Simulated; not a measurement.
# DyCd, a composed functional: a self-consistent calculation at fixed positions

Program: an electronic-structure code (development build), plane waves with its own PAW datasets. The cell is a known structure type with other elements put in, at an estimated volume. It was generated, and needn't be a real material.

## Input

Lengths are in Å, energies in eV and positions fractional. Keys for the starting density, mixing and convergence are left out.

```yaml
crystal:
  lattice:
    - [3.64239681, 0.0, 0.0]
    - [0.0, 3.64239681, 0.0]
    - [0.0, 0.0, 3.64239681]
  atoms:
    - { symbol: Dy, position: [0.5, 0.5, 0.5] }
    - { symbol: Cd, position: [0.0, 0.0, 0.0] }
kpoints:
  mp_grid: { grid: [5, 5, 5], shift: [0.5, 0.5, 0.5] }
magnetization:
  spin_polarized: false
scf:
  occupations: { method: fermi_dirac, width: 0.018 }
  lower_state_search: "off"
hamiltonian:
  pseudopotentials: { kind: paw }
  xc: { exchange: rpbe, correlation: lda }
basis:
  ecutwfc: 420
```

## Result

- Free energy: -19007.0085 eV per cell, -9503.5043 eV per atom (its zero depends on the PAW datasets)
- Energy extrapolated to zero smearing: -19007.0005 eV per cell
- Valence electrons: 40
- k-points at the start of the run: 10
- Spin: not polarised

Electrons near each atom are the smooth valence density's integral over a sphere (radii in Å: Dy 1.40, Cd 1.40). The spheres may overlap, only waves up to 11 Å⁻¹ are summed, and the values aren't ionic charges.

| Atom | Electrons |
|---|---|
| Dy 1 | 17.95 |
| Cd 2 | 18.97 |

Long-wave Fourier components of the smooth valence density, as its integral over the cell times exp(-iG·r), in electrons:

| h k l | d, Å | Re | Im |
|---|---|---|---|
| 0 0 1 | 3.642 | 0.82 | 0.00 |
| 0 1 0 | 3.642 | 0.82 | 0.00 |
| 1 0 0 | 3.642 | 0.82 | 0.00 |
| 0 1 1 | 2.576 | 23.3 | 0.00 |
| 0 1 -1 | 2.576 | 23.3 | 0.00 |
| 1 0 1 | 2.576 | 23.3 | 0.00 |
| 1 0 -1 | 2.576 | 23.3 | 0.00 |
| 1 1 0 | 2.576 | 23.3 | 0.00 |
| 1 -1 0 | 2.576 | 23.3 | 0.00 |
| 1 1 1 | 2.103 | 0.39 | 0.00 |
| 1 1 -1 | 2.103 | 0.39 | 0.00 |
| 1 -1 1 | 2.103 | 0.39 | 0.00 |
| 1 -1 -1 | 2.103 | 0.39 | 0.00 |
| 0 0 2 | 1.821 | 15.8 | 0.00 |

A later search on this cell and these settings reached a state 40 meV per atom lower, so the state above isn't the ground state.
